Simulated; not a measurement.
# I, r2SCAN: a self-consistent calculation at fixed positions

Program: an electronic-structure code (development build), plane waves with its own PAW datasets. The system is an isolated atom, molecule or cluster in a periodic box.

## Input

Lengths are in Å, energies in eV and positions fractional. Keys for the starting density, mixing and convergence are left out.

```yaml
crystal:
  lattice:
    - [7.203675, 0.0, 0.0]
    - [0.0, 7.203675, 0.0]
    - [0.0, 0.0, 7.203675]
  atoms:
    - { symbol: I, position: [0.5, 0.5, 0.5], spin: 1.0 }
kpoints:
  mp_grid: { grid: [1, 1, 1], shift: [0.0, 0.0, 0.0] }
magnetization:
  spin_polarized: true
scf:
  occupations: { method: fermi_dirac }
hamiltonian:
  pseudopotentials: { kind: paw }
  xc: r2scan
basis:
  ecutwfc: 500
```

## Result

- Free energy: -7526.7400 eV per cell, -7526.7400 eV per atom (its zero depends on the PAW datasets)
- Energy extrapolated to zero smearing: -7526.7222 eV per cell
- Valence electrons: 17
- k-points at the start of the run: 1 (the crystal's symmetry wasn't imposed)
- Spin: collinear
- Total spin moment of the cell: about 1.0 μB

Electrons near each atom are the smooth valence density's integral over a sphere (radii in Å: I 1.40). The spheres may overlap, only waves up to 11 Å⁻¹ are summed, and the values aren't ionic charges. The spin moments are the program's own, from other spheres that don't overlap.

| Atom | Electrons | Spin moment, μB |
|---|---|---|
| I 1 | 14.89 | 1.00 |

Long-wave Fourier components of the smooth valence density, as its integral over the cell times exp(-iG·r), in electrons:

| h k l | d, Å | Re | Im |
|---|---|---|---|
| 0 0 1 | 7.204 | -15.3 | 0.00 |
| 0 1 0 | 7.204 | -15.3 | 0.00 |
| 1 0 0 | 7.204 | -15.3 | 0.00 |
| 0 1 1 | 5.094 | 13.9 | 0.00 |
| 0 1 -1 | 5.094 | 13.7 | 0.00 |
| 1 0 1 | 5.094 | 13.9 | 0.00 |
| 1 0 -1 | 5.094 | 13.7 | 0.00 |
| 1 1 0 | 5.094 | 13.9 | 0.00 |
| 1 -1 0 | 5.094 | 13.7 | 0.00 |
| 1 1 1 | 4.159 | -12.9 | 0.00 |
| 1 1 -1 | 4.159 | -12.5 | 0.00 |
| 1 -1 1 | 4.159 | -12.5 | 0.00 |
| 1 -1 -1 | 4.159 | -12.5 | 0.00 |
| 0 0 2 | 3.602 | 11.6 | 0.00 |

This state isn't known to be the ground state.
